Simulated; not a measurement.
# NiTiSb, HSE06: a self-consistent calculation at fixed positions

Program: an electronic-structure code (development build), plane waves with its own PAW datasets. The cell is strained, with displaced atoms. It was generated, and needn't be a real material.

## Input

Lengths are in Å, energies in eV and positions fractional. Keys for the starting density, mixing and convergence are left out.

```yaml
crystal:
  lattice:
    - [-0.002747, 3.00334, 2.998721]
    - [2.98617, 0.008182, 2.987792]
    - [3.000595, 3.006836, -0.006243]
  atoms:
    - { symbol: Ni, position: [0.980605, 0.984439, 0.038554], spin: 2.0 }
    - { symbol: Ti, position: [0.263416, 0.256502, 0.221424], spin: -1.0 }
    - { symbol: Sb, position: [0.73806, 0.747456, 0.756699] }
kpoints:
  mp_grid: { grid: [5, 5, 5], shift: [0, 0, 0] }
magnetization:
  spin_polarized: true
scf:
  occupations: { method: fermi_dirac }
hamiltonian:
  pseudopotentials: { kind: paw }
  xc: hse06
basis:
  ecutwfc: 420
```

## Result

- Free energy: -14827.1633 eV per cell, -4942.3878 eV per atom (its zero depends on the PAW datasets)
- Energy extrapolated to zero smearing: -14827.1547 eV per cell
- Valence electrons: 45
- k-points at the start of the run: 63
- Spin: collinear
- Total spin moment of the cell: about -0.9 μB

Electrons near each atom are the smooth valence density's integral over a sphere (radii in Å: Ni 1.38, Ti 1.40, Sb 1.40). The spheres may overlap, only waves up to 11 Å⁻¹ are summed, and the values aren't ionic charges. The spin moments are the program's own, from other spheres that don't overlap.

| Atom | Electrons | Spin moment, μB |
|---|---|---|
| Ni 1 | 18.13 | -0.02 |
| Ti 2 | 10.79 | -0.73 |
| Sb 3 | 13.37 | 0.01 |

Long-wave Fourier components of the smooth valence density, as its integral over the cell times exp(-iG·r), in electrons:

| h k l | d, Å | Re | Im |
|---|---|---|---|
| 0 0 1 | 3.470 | 16.1 | -1.47 |
| 1 0 0 | 3.465 | 13.0 | 3.66 |
| 1 1 1 | 3.461 | 14.6 | -2.21 |
| 0 1 0 | 3.448 | 14.0 | 3.31 |
| 1 0 1 | 3.001 | -2.45 | -2.67 |
| 1 1 0 | 2.996 | -2.62 | 3.13 |
| 0 1 1 | 2.995 | -2.44 | -2.79 |
| 1 0 -1 | 2.124 | 21.4 | 3.33 |
| 1 1 2 | 2.124 | 21.9 | -1.67 |
| 2 1 1 | 2.122 | 22.4 | 1.71 |
| 0 1 -1 | 2.119 | 21.6 | 2.93 |
| 1 -1 0 | 2.116 | 22.4 | 0.41 |
| 1 2 1 | 2.112 | 22.4 | 1.30 |
| 1 0 2 | 1.811 | 7.72 | -4.54 |

This state isn't known to be the ground state.
